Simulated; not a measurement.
# CoB15P16, r2SCAN +U: a self-consistent calculation at fixed positions

Program: an electronic-structure code (development build), plane waves with its own PAW datasets. The cell is a crystal's, with a point defect. It was generated, and needn't be a real material.

## Input

Lengths are in Å, energies in eV and positions fractional. Keys for the starting density, mixing and convergence are left out.

```yaml
crystal:
  lattice:
    - [-4.52148495, 4.52148495, 4.52148495]
    - [4.52148495, -4.52148495, 4.52148495]
    - [4.52148495, 4.52148495, -4.52148495]
  atoms:
    - { symbol: Co, position: [0.0, 0.0, 0.0], spin: 4.0 }
    - { symbol: B, position: [0.0, 0.25, 0.75] }
    - { symbol: B, position: [0.0, 0.5, 0.5] }
    - { symbol: B, position: [0.0, 0.75, 0.25] }
    - { symbol: B, position: [0.25, 0.0, 0.75] }
    - { symbol: B, position: [0.25, 0.25, 0.5] }
    - { symbol: B, position: [0.25, 0.5, 0.25] }
    - { symbol: B, position: [0.25, 0.75, 0.0] }
    - { symbol: B, position: [0.5, 0.0, 0.5] }
    - { symbol: B, position: [0.5, 0.25, 0.25] }
    - { symbol: B, position: [0.5, 0.5, 0.0] }
    - { symbol: B, position: [0.5, 0.75, 0.75] }
    - { symbol: B, position: [0.75, 0.0, 0.25] }
    - { symbol: B, position: [0.75, 0.25, 0.0] }
    - { symbol: B, position: [0.75, 0.5, 0.75] }
    - { symbol: B, position: [0.75, 0.75, 0.5] }
    - { symbol: P, position: [0.248050168, 0.248050168, 0.248050168] }
    - { symbol: P, position: [0.25, 0.5, 0.0] }
    - { symbol: P, position: [0.25, 0.75, 0.75] }
    - { symbol: P, position: [0.25, 0.0, 0.5] }
    - { symbol: P, position: [0.5, 0.25, 0.0] }
    - { symbol: P, position: [0.5, 0.5, 0.75] }
    - { symbol: P, position: [0.5, 0.75, 0.5] }
    - { symbol: P, position: [0.5, 0.0, 0.25] }
    - { symbol: P, position: [0.75, 0.25, 0.75] }
    - { symbol: P, position: [0.75, 0.5, 0.5] }
    - { symbol: P, position: [0.75, 0.75, 0.25] }
    - { symbol: P, position: [0.751949832, 0.0, 0.0] }
    - { symbol: P, position: [0.0, 0.25, 0.5] }
    - { symbol: P, position: [0.0, 0.5, 0.25] }
    - { symbol: P, position: [0.0, 0.751949832, 0.0] }
    - { symbol: P, position: [0.0, 0.0, 0.751949832] }
kpoints:
  mp_grid: { grid: [3, 3, 3], shift: [0.0, 0.0, 0.0] }
magnetization:
  spin_polarized: true
scf:
  occupations: { method: fermi_dirac }
hamiltonian:
  pseudopotentials: { kind: paw }
  xc: r2scan
  hubbard:
    projectors: all-electron-ortho-atomic
    sites: [{ species: Co, l: d, u_eff: 4.99 }]
basis:
  ecutwfc: 500
```

## Result

- Free energy: -19634.8495 eV per cell, -613.5890 eV per atom (its zero depends on the PAW datasets)
- Energy extrapolated to zero smearing: -19634.8031 eV per cell
- Valence electrons: 142
- k-points at the start of the run: 4
- Spin: collinear
- Total spin moment of the cell: about 2.0 μB

Electrons near each atom are the smooth valence density's integral over a sphere (radii in Å: Co 1.39, B 1.15, P 1.39). The spheres may overlap, only waves up to 11 Å⁻¹ are summed, and the values aren't ionic charges. The spin moments are the program's own, from other spheres that don't overlap.

| Atom | Electrons | Spin moment, μB |
|---|---|---|
| Co 1 | 18.54 | 1.06 |
| B 2 | 3.32 | 0.01 |
| B 3 | 3.33 | 0.01 |
| B 4 | 3.32 | 0.01 |
| B 5 | 3.32 | 0.01 |
| B 6 | 3.32 | 0.01 |
| B 7 | 3.32 | 0.01 |
| B 8 | 3.32 | 0.01 |
| B 9 | 3.33 | 0.01 |
| B 10 | 3.32 | 0.01 |
| B 11 | 3.33 | 0.01 |
| B 12 | 3.32 | 0.01 |
| B 13 | 3.32 | 0.01 |
| B 14 | 3.32 | 0.01 |
| B 15 | 3.32 | 0.01 |
| B 16 | 3.32 | 0.01 |
| P 17 | 5.59 | 0.01 |
| P 18 | 5.24 | 0.00 |
| P 19 | 5.24 | 0.00 |
| P 20 | 5.24 | 0.00 |
| P 21 | 5.24 | 0.00 |
| P 22 | 5.24 | 0.00 |
| P 23 | 5.24 | 0.00 |
| P 24 | 5.24 | 0.00 |
| P 25 | 5.24 | 0.00 |
| P 26 | 5.24 | 0.00 |
| P 27 | 5.24 | 0.00 |
| P 28 | 5.59 | 0.01 |
| P 29 | 5.24 | 0.00 |
| P 30 | 5.24 | 0.00 |
| P 31 | 5.59 | 0.01 |
| P 32 | 5.59 | 0.01 |

Eigenvalues of the Hubbard occupation matrices (spin up; spin down):

- Co 1 3d: 0.91 0.91 0.91 0.94 0.94; 0.53 0.53 0.53 0.93 0.93

Long-wave Fourier components of the smooth valence density, as its integral over the cell times exp(-iG·r), in electrons:

| h k l | d, Å | Re | Im |
|---|---|---|---|
| 0 0 1 | 6.394 | 13.4 | 0.00 |
| 0 1 0 | 6.394 | 13.4 | 0.00 |
| 0 1 -1 | 6.394 | 13.4 | 0.00 |
| 1 0 0 | 6.394 | 13.4 | 0.00 |
| 1 0 -1 | 6.394 | 13.4 | 0.00 |
| 1 -1 0 | 6.394 | 13.4 | 0.00 |
| 1 1 -1 | 4.521 | 12.8 | 0.00 |
| 1 -1 1 | 4.521 | 12.8 | 0.00 |
| 1 -1 -1 | 4.521 | 12.8 | 0.00 |
| 0 1 1 | 3.692 | 12.1 | -0.03 |
| 0 1 -2 | 3.692 | 12.1 | -0.03 |
| 0 2 -1 | 3.692 | 12.1 | 0.03 |
| 1 0 1 | 3.692 | 12.1 | -0.03 |
| 1 0 -2 | 3.692 | 12.1 | -0.03 |

This state isn't known to be the ground state.
